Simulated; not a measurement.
# YKOs2, r2SCAN: a self-consistent calculation at fixed positions

Program: an electronic-structure code (development build), plane waves with its own PAW datasets. The cell is a known structure type with other elements put in, at an estimated volume. It was generated, and needn't be a real material.

## Input

Lengths are in Å, energies in eV and positions fractional. Keys for the starting density, mixing and convergence are left out.

```yaml
crystal:
  lattice:
    - [3.838344, 0.0, 0.0]
    - [-1.919172, 3.324106, 0.0]
    - [0.0, -2.216067, 6.962268]
  atoms:
    - { symbol: "Y", position: [0.5, 0.0, 0.5] }
    - { symbol: K, position: [0.0, 0.0, 0.0] }
    - { symbol: Os, position: [0.23444, 0.46888, 0.70332] }
    - { symbol: Os, position: [0.76556, 0.53112, 0.29668] }
kpoints:
  mp_grid: { grid: [6, 6, 3], shift: [0.0, 0.0, 0.0] }
magnetization:
  spin_polarized: false
scf:
  occupations: { method: fermi_dirac }
  lower_state_search: "off"
hamiltonian:
  pseudopotentials: { kind: paw }
  xc: r2scan
basis:
  ecutwfc: 500
```

## Result

- Free energy: -28188.6347 eV per cell, -7047.1587 eV per atom (its zero depends on the PAW datasets)
- Energy extrapolated to zero smearing: -28188.4832 eV per cell
- Valence electrons: 52
- k-points at the start of the run: 34
- Spin: not polarised

Electrons near each atom are the smooth valence density's integral over a sphere (radii in Å: Y 1.40, K 1.40, Os 1.40). The spheres may overlap, only waves up to 11 Å⁻¹ are summed, and the values aren't ionic charges.

| Atom | Electrons |
|---|---|
| Y 1 | 9.58 |
| K 2 | 8.03 |
| Os 3 | 14.80 |
| Os 4 | 14.80 |

Long-wave Fourier components of the smooth valence density, as its integral over the cell times exp(-iG·r), in electrons:

| h k l | d, Å | Re | Im |
|---|---|---|---|
| 0 0 1 | 6.962 | -9.86 | 0.00 |
| 0 0 2 | 3.481 | -5.47 | 0.00 |
| 1 0 0 | 3.283 | 1.54 | 0.00 |
| 1 -1 0 | 3.283 | 1.54 | 0.00 |
| 0 1 -1 | 3.283 | 1.54 | 0.00 |
| 1 0 -1 | 3.167 | -7.93 | 0.00 |
| 1 -1 1 | 3.167 | -7.93 | 0.00 |
| 0 1 0 | 3.167 | -7.93 | 0.00 |
| 1 0 1 | 2.804 | 25.3 | 0.00 |
| 1 -1 -1 | 2.804 | 25.3 | 0.00 |
| 0 1 -2 | 2.804 | 25.3 | 0.00 |
| 0 1 1 | 2.601 | 7.32 | 0.00 |
| 1 0 -2 | 2.601 | 7.32 | 0.00 |
| 1 -1 2 | 2.601 | 7.32 | 0.00 |

This state isn't known to be the ground state.
